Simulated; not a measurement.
# Fe2Bi2I6, PBE: a self-consistent calculation at fixed positions

Program: an electronic-structure code (development build), plane waves with its own PAW datasets. The cell is a known structure type with other elements put in, then strained and with its atoms displaced. It was generated, and needn't be a real material.

## Input

Lengths are in Å, energies in eV and positions fractional. Keys for the starting density, mixing and convergence are left out.

```yaml
crystal:
  lattice:
    - [3.330065, 3.922205, 5.786428]
    - [3.371628, -3.982997, 5.803535]
    - [8.48019, -0.045719, 0.109057]
  atoms:
    - { symbol: Fe, position: [0.001361, 0.015271, 0.986514] }
    - { symbol: Fe, position: [0.503338, 0.493776, 0.492263] }
    - { symbol: Bi, position: [0.729519, 0.734084, 0.756937] }
    - { symbol: Bi, position: [0.269061, 0.259611, 0.230418] }
    - { symbol: I, position: [0.286608, 0.796758, 0.181096] }
    - { symbol: I, position: [0.189863, 0.732989, 0.821965] }
    - { symbol: I, position: [0.731941, 0.192147, 0.815799] }
    - { symbol: I, position: [0.810943, 0.254596, 0.180282] }
    - { symbol: I, position: [0.704134, 0.724746, 0.348882] }
    - { symbol: I, position: [0.29475, 0.285223, 0.635857] }
kpoints:
  mp_grid: { grid: [3, 3, 3], shift: [0.5, 0.5, 0.0] }
magnetization:
  spin_polarized: false
scf:
  occupations: { method: fermi_dirac }
  lower_state_search: "off"
hamiltonian:
  pseudopotentials: { kind: paw }
  xc: pbe
basis:
  ecutwfc: 420
```

## Result

- Free energy: -78826.2349 eV per cell, -7882.6235 eV per atom (its zero depends on the PAW datasets)
- Energy extrapolated to zero smearing: -78825.8621 eV per cell
- Valence electrons: 164
- k-points at the start of the run: 14
- Spin: not polarised

Electrons near each atom are the smooth valence density's integral over a sphere (radii in Å: Fe 1.40, Bi 1.40, I 1.40). The spheres may overlap, only waves up to 11 Å⁻¹ are summed, and the values aren't ionic charges.

| Atom | Electrons |
|---|---|
| Fe 1 | 15.46 |
| Fe 2 | 15.35 |
| Bi 3 | 12.52 |
| Bi 4 | 12.52 |
| I 5 | 15.00 |
| I 6 | 15.02 |
| I 7 | 15.03 |
| I 8 | 15.04 |
| I 9 | 15.05 |
| I 10 | 15.08 |

Long-wave Fourier components of the smooth valence density, as its integral over the cell times exp(-iG·r), in electrons:

| h k l | d, Å | Re | Im |
|---|---|---|---|
| 0 0 1 | 7.287 | 8.95 | -0.26 |
| 0 1 0 | 6.527 | -0.10 | -1.58 |
| 1 0 0 | 6.502 | -5.53 | 0.42 |
| 1 1 1 | 6.369 | 6.45 | -0.92 |
| 0 1 1 | 5.788 | 32.0 | 0.49 |
| 1 1 0 | 5.751 | 30.7 | -0.74 |
| 1 0 1 | 5.724 | 32.1 | 2.88 |
| 1 0 -1 | 4.285 | 36.0 | -3.74 |
| 0 1 -1 | 4.274 | 33.9 | -1.06 |
| 1 1 2 | 4.198 | 16.5 | 5.24 |
| 1 -1 0 | 3.952 | 22.4 | 4.15 |
| 1 2 1 | 3.901 | 18.4 | 0.56 |
| 2 1 1 | 3.870 | 19.3 | 3.28 |
| 1 1 -1 | 3.689 | 53.0 | -3.36 |

This state isn't known to be the ground state.
